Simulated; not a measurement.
# KI, PBE: a self-consistent calculation at fixed positions

Program: an electronic-structure code (development build), plane waves with its own PAW datasets. The cell is a known structure type with other elements put in, at an estimated volume. It was generated, and needn't be a real material.

## Input

Lengths are in Å, energies in eV and positions fractional. Keys for the starting density, mixing and convergence are left out.

```yaml
crystal:
  lattice:
    - [0.0, 3.636525, 3.636525]
    - [3.636525, 0.0, 3.636525]
    - [3.636525, 3.636525, 0.0]
  atoms:
    - { symbol: K, position: [0.0, 0.0, 0.0] }
    - { symbol: I, position: [0.5, 0.5, 0.5] }
kpoints:
  mp_grid: { grid: [4, 4, 4], shift: [0.0, 0.0, 0.0] }
magnetization:
  spin_polarized: false
scf:
  occupations: { method: cold, width: 0.0519 }
  lower_state_search: "off"
hamiltonian:
  pseudopotentials: { kind: paw }
  xc: pbe
basis:
  ecutwfc: 420
```

## Result

- Free energy: -9053.6929 eV per cell, -4526.8465 eV per atom (its zero depends on the PAW datasets)
- Energy extrapolated to zero smearing: -9053.6929 eV per cell
- Valence electrons: 26
- k-points at the start of the run: 8
- Spin: not polarised

Electrons near each atom are the smooth valence density's integral over a sphere (radii in Å: K 1.40, I 1.40). The spheres may overlap, only waves up to 11 Å⁻¹ are summed, and the values aren't ionic charges.

| Atom | Electrons |
|---|---|
| K 1 | 7.80 |
| I 2 | 15.14 |

Long-wave Fourier components of the smooth valence density, as its integral over the cell times exp(-iG·r), in electrons:

| h k l | d, Å | Re | Im |
|---|---|---|---|
| 0 0 1 | 4.199 | -6.49 | 0.00 |
| 0 1 0 | 4.199 | -6.49 | 0.00 |
| 1 0 0 | 4.199 | -6.49 | 0.00 |
| 1 1 1 | 4.199 | -6.49 | 0.00 |
| 0 1 1 | 3.636 | 17.6 | 0.00 |
| 1 0 1 | 3.636 | 17.6 | 0.00 |
| 1 1 0 | 3.636 | 17.6 | 0.00 |
| 0 1 -1 | 2.571 | 13.0 | 0.00 |
| 1 0 -1 | 2.571 | 13.0 | 0.00 |
| 1 1 2 | 2.571 | 13.0 | 0.00 |
| 1 2 1 | 2.571 | 13.0 | 0.00 |
| 1 -1 0 | 2.571 | 13.0 | 0.00 |
| 2 1 1 | 2.571 | 13.0 | 0.00 |
| 1 1 -1 | 2.193 | -3.75 | 0.00 |

This state isn't known to be the ground state.
